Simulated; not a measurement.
# Ta, r2SCAN: a self-consistent calculation at fixed positions

Program: an electronic-structure code (development build), plane waves with its own PAW datasets. The cell is a known structure type with other elements put in, then strained and with its atoms displaced. It was generated, and needn't be a real material.

## Input

Lengths are in Å, energies in eV and positions fractional. Keys for the starting density, mixing and convergence are left out.

```yaml
crystal:
  lattice:
    - [-1.597979, 1.587437, 1.610192]
    - [1.501686, -1.580958, 1.507419]
    - [1.681842, 1.66482, -1.603713]
  atoms:
    - { symbol: Ta, position: [0.010495, 0.967373, 0.007375] }
kpoints:
  mp_grid: { grid: [8, 8, 8], shift: [0.0, 0.0, 0.5] }
magnetization:
  spin_polarized: false
scf:
  occupations: { method: fermi_dirac }
  lower_state_search: "off"
hamiltonian:
  pseudopotentials: { kind: paw }
  xc: r2scan
basis:
  ecutwfc: 500
```

## Result

- Free energy: -9944.1453 eV per cell, -9944.1453 eV per atom (its zero depends on the PAW datasets)
- Energy extrapolated to zero smearing: -9944.1253 eV per cell
- Valence electrons: 13
- k-points at the start of the run: 256
- Spin: not polarised

Electrons near each atom are the smooth valence density's integral over a sphere (radii in Å: Ta 1.40). The spheres may overlap, only waves up to 11 Å⁻¹ are summed, and the values aren't ionic charges.

| Atom | Electrons |
|---|---|
| Ta 1 | 11.68 |

Long-wave Fourier components of the smooth valence density, as its integral over the cell times exp(-iG·r), in electrons:

| h k l | d, Å | Re | Im |
|---|---|---|---|
| 0 0 1 | 2.333 | 4.61 | -0.21 |
| 1 0 -1 | 2.295 | 4.49 | -0.09 |
| 1 0 0 | 2.255 | 4.33 | -0.29 |
| 0 1 -1 | 2.241 | 4.13 | 1.06 |
| 1 -1 0 | 2.214 | 4.02 | -1.12 |
| 0 1 0 | 2.158 | 3.89 | 0.81 |
| 1 -1 1 | 1.624 | 1.94 | -0.64 |
| 1 -1 -1 | 1.588 | 1.85 | -0.42 |
| 1 1 -1 | 1.557 | 1.76 | 0.33 |
| 1 0 -2 | 1.347 | 1.01 | 0.03 |
| 0 1 -2 | 1.347 | 0.93 | 0.29 |
| 1 0 1 | 1.324 | 0.93 | -0.10 |
| 1 1 -2 | 1.320 | 0.84 | 0.20 |
| 2 -1 0 | 1.306 | 0.76 | -0.27 |

This state isn't known to be the ground state.
